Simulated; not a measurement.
# PBO4, HSE06: a self-consistent calculation at fixed positions

Program: an electronic-structure code (development build), plane waves with its own PAW datasets. The cell matches entry 1010299 of the Crystallography Open Database, at 0.972 times its volume per atom.

## Input

Lengths are in Å, energies in eV and positions fractional. Keys for the starting density, mixing and convergence are left out.

```yaml
crystal:
  lattice:
    - [0.0, 4.290474, 0.0]
    - [4.290474, 0.0, 0.0]
    - [2.145237, 2.145237, -3.288175]
  atoms:
    - { symbol: P, position: [0.0, 0.0, 0.0] }
    - { symbol: B, position: [0.75, 0.25, 0.5] }
    - { symbol: O, position: [0.391, 0.269, 0.738] }
    - { symbol: O, position: [0.731, 0.129, 0.262] }
    - { symbol: O, position: [0.871, 0.993, 0.738] }
    - { symbol: O, position: [0.007, 0.609, 0.262] }
kpoints:
  mp_grid: { grid: [3, 3, 4], shift: [0, 0, 0] }
magnetization:
  spin_polarized: false
scf:
  occupations: { method: cold, width: 0.219 }
hamiltonian:
  pseudopotentials: { kind: paw }
  xc: hse06
basis:
  ecutwfc: 420
```

## Result

The hybrid ran on the mesh above. Its free energy and density were then corrected to a 5×5×6 mesh, by adding the change that a PBE run showed between the two meshes.

- Free energy: -3185.2535 eV per cell, -530.8756 eV per atom (its zero depends on the PAW datasets)
- Valence electrons: 32
- k-points at the start of the run: 19
- Spin: not polarised

Electrons near each atom are the smooth valence density's integral over a sphere (radii in Å: P 1.39, B 1.15, O 0.95). The spheres may overlap, only waves up to 11 Å⁻¹ are summed, and the values aren't ionic charges.

| Atom | Electrons |
|---|---|
| P 1 | 9.90 |
| B 2 | 5.64 |
| O 3 | 6.11 |
| O 4 | 6.11 |
| O 5 | 6.11 |
| O 6 | 6.11 |

Long-wave Fourier components of the smooth valence density, as its integral over the cell times exp(-iG·r), in electrons:

| h k l | d, Å | Re | Im |
|---|---|---|---|
| 0 1 0 | 3.593 | 5.95 | -6.55 |
| 0 1 1 | 3.593 | 5.95 | 6.55 |
| 1 0 0 | 3.593 | 5.95 | 6.55 |
| 1 0 1 | 3.593 | 5.95 | -6.55 |
| 0 0 1 | 3.288 | -0.91 | 0.00 |
| 1 1 1 | 3.034 | -0.34 | 0.00 |
| 1 -1 0 | 3.034 | -0.34 | 0.00 |
| 1 1 0 | 2.230 | 1.24 | 10.8 |
| 1 1 2 | 2.230 | 1.24 | -10.8 |
| 1 -1 1 | 2.230 | 1.24 | 10.8 |
| 1 -1 -1 | 2.230 | 1.24 | -10.8 |
| 0 2 1 | 2.145 | -6.67 | 0.00 |
| 2 0 1 | 2.145 | -6.67 | 0.00 |
| 0 1 2 | 1.952 | -2.50 | 2.29 |

This state isn't known to be the ground state.
